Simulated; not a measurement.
# P2Ni2, PBE +U: a self-consistent calculation at fixed positions

Program: an electronic-structure code (development build), plane waves with its own PAW datasets. The cell is a crystal's, with a point defect. It was generated, and needn't be a real material.

## Input

Lengths are in Å, energies in eV and positions fractional. Keys for the starting density, mixing and convergence are left out.

```yaml
crystal:
  lattice:
    - [0.01998, 4.036442, 0.046158]
    - [4.042412, 0.01998, -0.015771]
    - [2.050151, 1.972733, -4.854454]
  atoms:
    - { symbol: P, position: [0.365935, 0.335188, 0.289286] }
    - { symbol: P, position: [0.604651, 0.672001, 0.688506] }
    - { symbol: Ni, position: [0.711398, 0.196866, 0.541451] }
    - { symbol: Ni, position: [0.273074, 0.825187, 0.458767] }
kpoints:
  mp_grid: { grid: [5, 5, 4], shift: [0.5, 0.5, 0.5] }
magnetization:
  spin_polarized: false
scf:
  occupations: { method: fermi_dirac, width: 0.0134 }
hamiltonian:
  pseudopotentials: { kind: paw }
  xc: pbe
  hubbard:
    projectors: all-electron-ortho-atomic
    sites: [{ species: Ni, l: d, u_eff: 4.96 }]
basis:
  ecutwfc: 420
```

## Result

- Free energy: -13185.5421 eV per cell, -3296.3855 eV per atom (its zero depends on the PAW datasets)
- Energy extrapolated to zero smearing: -13185.5416 eV per cell
- Valence electrons: 46
- k-points at the start of the run: 50
- Spin: not polarised

Electrons near each atom are the smooth valence density's integral over a sphere (radii in Å: P 1.39, Ni 1.38). The spheres may overlap, only waves up to 11 Å⁻¹ are summed, and the values aren't ionic charges.

| Atom | Electrons |
|---|---|
| P 1 | 4.94 |
| P 2 | 4.97 |
| Ni 3 | 18.13 |
| Ni 4 | 18.26 |

Eigenvalues of the Hubbard occupation matrices (for one spin):

- Ni 3 3d: 0.81 0.89 0.90 0.94 0.95
- Ni 4 3d: 0.82 0.88 0.90 0.94 0.96

Long-wave Fourier components of the smooth valence density, as its integral over the cell times exp(-iG·r), in electrons:

| h k l | d, Å | Re | Im |
|---|---|---|---|
| 0 0 1 | 4.869 | -33.0 | -0.12 |
| 1 0 0 | 3.759 | -9.45 | -0.61 |
| 0 1 1 | 3.744 | -7.68 | 0.14 |
| 0 1 0 | 3.723 | 9.36 | -0.75 |
| 1 0 1 | 3.698 | -3.95 | -0.43 |
| 1 1 1 | 2.870 | -22.1 | 1.00 |
| 1 -1 0 | 2.842 | -23.0 | -2.74 |
| 1 0 -1 | 2.558 | 13.0 | 0.59 |
| 0 1 2 | 2.541 | -0.80 | 0.43 |
| 0 1 -1 | 2.521 | -13.2 | 0.89 |
| 1 0 2 | 2.501 | 9.88 | 0.85 |
| 1 1 0 | 2.484 | 19.8 | -0.49 |
| 1 -1 -1 | 2.478 | 24.4 | 2.90 |
| 1 1 2 | 2.461 | 23.7 | -0.71 |

This state isn't known to be the ground state.
